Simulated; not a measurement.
# YSe, PBE: a self-consistent calculation at fixed positions

Program: an electronic-structure code (development build), plane waves with its own PAW datasets. The cell is a known structure type with other elements put in, then strained and with its atoms displaced. It was generated, and needn't be a real material.

## Input

Lengths are in Å, energies in eV and positions fractional. Keys for the starting density, mixing and convergence are left out.

```yaml
crystal:
  lattice:
    - [0.039775, 2.883678, 2.855785]
    - [2.979158, -0.033877, 2.929437]
    - [2.965663, 2.943834, -0.020381]
  atoms:
    - { symbol: "Y", position: [0.989324, 0.063122, 0.027972] }
    - { symbol: Se, position: [0.471248, 0.460771, 0.54645] }
kpoints:
  mp_grid: { grid: [5, 5, 5], shift: [0.0, 0.5, 0.5] }
magnetization:
  spin_polarized: false
scf:
  occupations: { method: fermi_dirac }
  lower_state_search: "off"
hamiltonian:
  pseudopotentials: { kind: paw }
  xc: pbe
basis:
  ecutwfc: 420
```

## Result

- Free energy: -9320.7708 eV per cell, -4660.3854 eV per atom (its zero depends on the PAW datasets)
- Energy extrapolated to zero smearing: -9320.7490 eV per cell
- Valence electrons: 27
- k-points at the start of the run: 63
- Spin: not polarised

Electrons near each atom are the smooth valence density's integral over a sphere (radii in Å: Y 1.40, Se 1.40). The spheres may overlap, only waves up to 11 Å⁻¹ are summed, and the values aren't ionic charges.

| Atom | Electrons |
|---|---|
| Y 1 | 8.97 |
| Se 2 | 15.25 |

Long-wave Fourier components of the smooth valence density, as its integral over the cell times exp(-iG·r), in electrons:

| h k l | d, Å | Re | Im |
|---|---|---|---|
| 0 1 0 | 3.428 | -5.90 | -5.28 |
| 0 0 1 | 3.407 | -5.40 | 2.36 |
| 1 1 1 | 3.375 | -6.42 | -4.52 |
| 1 0 0 | 3.314 | -5.62 | -1.70 |
| 0 1 1 | 2.952 | 15.1 | -3.30 |
| 1 0 1 | 2.929 | 15.7 | -1.74 |
| 1 1 0 | 2.901 | 14.4 | 2.77 |
| 0 1 -1 | 2.096 | 10.0 | 3.51 |
| 1 1 2 | 2.089 | 10.5 | -3.22 |
| 1 2 1 | 2.089 | 9.46 | 0.62 |
| 1 -1 0 | 2.070 | 10.8 | 0.83 |
| 1 0 -1 | 2.050 | 9.93 | 4.34 |
| 2 1 1 | 2.029 | 10.1 | 1.23 |
| 0 2 1 | 1.786 | -5.44 | -3.22 |

This state isn't known to be the ground state.
